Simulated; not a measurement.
# GaTiFe2, PBEsol with spin-orbit coupling: a self-consistent calculation at fixed positions

Program: an electronic-structure code (development build), plane waves with its own PAW datasets. The cell is strained, with displaced atoms. It was generated, and needn't be a real material.

## Input

Lengths are in Å, energies in eV and positions fractional. Keys for the starting density, mixing and convergence are left out.

```yaml
crystal:
  lattice:
    - [0.001536, 2.935115, 2.851419]
    - [2.933252, 0.042126, 2.810829]
    - [2.923083, 2.884356, 0.052295]
  atoms:
    - { symbol: Ga, position: [0.00856, 0.99501, 0.999865] }
    - { symbol: Ti, position: [0.482523, 0.5041, 0.510627] }
    - { symbol: Fe, position: [0.238395, 0.262872, 0.264176] }
    - { symbol: Fe, position: [0.752188, 0.747581, 0.741684] }
kpoints:
  mp_grid: { grid: [5, 6, 6], shift: [0.0, 0.0, 0.0] }
magnetization:
  noncollinear: true
  spin_orbit: true
scf:
  occupations: { method: fermi_dirac }
hamiltonian:
  pseudopotentials: { kind: paw_fr }
  xc: pbesol
basis:
  ecutwfc: 420
```

## Result

- Free energy: -15116.9968 eV per cell, -3779.2492 eV per atom (its zero depends on the PAW datasets)
- Energy extrapolated to zero smearing: -15116.9262 eV per cell
- Valence electrons: 57
- k-points at the start of the run: 92
- Spin: spinor wavefunctions, with every site's spin moment under 0.01 μB

Electrons near each atom are the smooth valence density's integral over a sphere (radii in Å: Ga 1.40, Ti 1.40, Fe 1.40). The spheres may overlap, only waves up to 11 Å⁻¹ are summed, and the values aren't ionic charges.

| Atom | Electrons |
|---|---|
| Ga 1 | 12.71 |
| Ti 2 | 11.44 |
| Fe 3 | 16.17 |
| Fe 4 | 16.17 |

Long-wave Fourier components of the smooth valence density, as the integral over the cell of the density times exp(-iG·r), in electrons:

| h k l | d, Å | Re | Im |
|---|---|---|---|
| 1 1 1 | 3.354 | 3.54 | -0.39 |
| 1 0 0 | 3.352 | 2.79 | -1.37 |
| 0 1 0 | 3.287 | 0.53 | 0.54 |
| 0 0 1 | 3.272 | 0.01 | 0.57 |
| 0 1 1 | 2.927 | -6.32 | 0.78 |
| 1 0 1 | 2.888 | -6.45 | -0.42 |
| 1 1 0 | 2.804 | -6.37 | 0.46 |
| 1 -1 0 | 2.059 | 29.0 | 1.14 |
| 1 1 2 | 2.053 | 28.9 | -1.07 |
| 2 1 1 | 2.045 | 28.9 | 0.23 |
| 1 2 1 | 2.029 | 28.6 | -0.89 |
| 1 0 -1 | 2.021 | 28.5 | 1.27 |
| 0 1 -1 | 1.980 | 28.1 | 0.16 |
| 1 2 2 | 1.762 | -0.55 | 0.58 |

A later search on this cell and these settings reached a state 2.9 meV per atom lower, so the state above isn't the ground state.
